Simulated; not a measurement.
# Ge2Se2Pd2, r2SCAN: a self-consistent calculation at fixed positions

Program: an electronic-structure code (development build), plane waves with its own PAW datasets. The cell is a known structure type with other elements put in, at an estimated volume. It was generated, and needn't be a real material.

## Input

Lengths are in Å, energies in eV and positions fractional. Keys for the starting density, mixing and convergence are left out.

```yaml
crystal:
  lattice:
    - [2.89598449, 3.61516454, 0.0]
    - [2.89598449, -3.61516454, 0.0]
    - [0.0, 0.0, -5.950506]
  atoms:
    - { symbol: Ge, position: [0.3655, 0.6345, 0.75] }
    - { symbol: Ge, position: [0.6345, 0.3655, 0.25] }
    - { symbol: Se, position: [0.7847, 0.2153, 0.75] }
    - { symbol: Se, position: [0.2153, 0.7847, 0.25] }
    - { symbol: Pd, position: [0.0, 0.0, 0.0] }
    - { symbol: Pd, position: [0.0, 0.0, 0.5] }
kpoints:
  mp_grid: { grid: [4, 4, 3], shift: [0.0, 0.0, 0.0] }
magnetization:
  spin_polarized: false
scf:
  occupations: { method: fermi_dirac }
  lower_state_search: "off"
hamiltonian:
  pseudopotentials: { kind: paw }
  xc: r2scan
basis:
  ecutwfc: 500
```

## Result

- Free energy: -33530.6815 eV per cell, -5588.4469 eV per atom (its zero depends on the PAW datasets)
- Energy extrapolated to zero smearing: -33530.6386 eV per cell
- Valence electrons: 96
- k-points at the start of the run: 14
- Spin: not polarised

Electrons near each atom are the smooth valence density's integral over a sphere (radii in Å: Ge 1.40, Se 1.40, Pd 1.40). The spheres may overlap, only waves up to 11 Å⁻¹ are summed, and the values aren't ionic charges.

| Atom | Electrons |
|---|---|
| Ge 1 | 12.42 |
| Ge 2 | 12.42 |
| Se 3 | 15.68 |
| Se 4 | 15.68 |
| Pd 5 | 17.77 |
| Pd 6 | 17.77 |

Long-wave Fourier components of the smooth valence density, as its integral over the cell times exp(-iG·r), in electrons:

| h k l | d, Å | Re | Im |
|---|---|---|---|
| 0 1 0 | 4.520 | 19.9 | 0.00 |
| 1 0 0 | 4.520 | 19.9 | 0.00 |
| 1 -1 0 | 3.615 | 2.04 | 0.00 |
| 0 1 1 | 3.600 | 7.85 | 0.00 |
| 0 1 -1 | 3.600 | -7.85 | 0.00 |
| 1 0 1 | 3.600 | -7.85 | 0.00 |
| 1 0 -1 | 3.600 | 7.85 | 0.00 |
| 1 -1 1 | 3.090 | -28.5 | 0.00 |
| 1 -1 -1 | 3.090 | 28.5 | 0.00 |
| 0 0 2 | 2.975 | -17.5 | 0.00 |
| 1 1 0 | 2.896 | 62.6 | 0.00 |
| 0 1 2 | 2.485 | 26.9 | 0.00 |
| 0 1 -2 | 2.485 | 26.9 | 0.00 |
| 1 0 2 | 2.485 | 26.9 | 0.00 |

This state isn't known to be the ground state.
